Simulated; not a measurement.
# Ru2AlNb, PBE: a self-consistent calculation at fixed positions

Program: an electronic-structure code (development build), plane waves with its own PAW datasets. The cell matches entry 1523383 of the Crystallography Open Database, at 1.019 times its volume per atom.

## Input

Lengths are in Å, energies in eV and positions fractional. Keys for the starting density, mixing and convergence are left out.

```yaml
crystal:
  lattice:
    - [0.0, 3.086437, 3.086437]
    - [3.086437, 0.0, 3.086437]
    - [3.086437, 3.086437, 0.0]
  atoms:
    - { symbol: Ru, position: [0.25, 0.25, 0.25] }
    - { symbol: Ru, position: [0.75, 0.75, 0.75] }
    - { symbol: Al, position: [0.0, 0.0, 0.0] }
    - { symbol: Nb, position: [0.5, 0.5, 0.5] }
kpoints:
  mp_grid: { grid: [5, 5, 5], shift: [0.0, 0.0, 0.0] }
magnetization:
  spin_polarized: false
scf:
  occupations: { method: fermi_dirac }
  lower_state_search: "off"
hamiltonian:
  pseudopotentials: { kind: paw }
  xc: pbe
basis:
  ecutwfc: 420
```

## Result

- Free energy: -16849.7540 eV per cell, -4212.4385 eV per atom (its zero depends on the PAW datasets)
- Energy extrapolated to zero smearing: -16849.7473 eV per cell
- Valence electrons: 48
- k-points at the start of the run: 10
- Spin: not polarised

Electrons near each atom are the smooth valence density's integral over a sphere (radii in Å: Ru 1.40, Al 1.40, Nb 1.40). The spheres may overlap, only waves up to 11 Å⁻¹ are summed, and the values aren't ionic charges.

| Atom | Electrons |
|---|---|
| Ru 1 | 15.37 |
| Ru 2 | 15.37 |
| Al 3 | 2.51 |
| Nb 4 | 11.56 |

Long-wave Fourier components of the smooth valence density, as its integral over the cell times exp(-iG·r), in electrons:

| h k l | d, Å | Re | Im |
|---|---|---|---|
| 0 1 0 | 3.564 | -7.06 | 0.00 |
| 1 0 0 | 3.564 | -7.06 | 0.00 |
| 1 1 1 | 3.564 | -7.06 | 0.00 |
| 0 0 1 | 3.564 | -7.06 | 0.00 |
| 0 1 1 | 3.086 | -12.3 | 0.00 |
| 1 0 1 | 3.086 | -12.3 | 0.00 |
| 1 1 0 | 3.086 | -12.3 | 0.00 |
| 1 1 2 | 2.182 | 17.4 | 0.00 |
| 1 -1 0 | 2.182 | 17.4 | 0.00 |
| 0 1 -1 | 2.182 | 17.4 | 0.00 |
| 1 0 -1 | 2.182 | 17.4 | 0.00 |
| 1 2 1 | 2.182 | 17.4 | 0.00 |
| 2 1 1 | 2.182 | 17.4 | 0.00 |
| 0 1 2 | 1.861 | -3.32 | 0.00 |

This state isn't known to be the ground state.
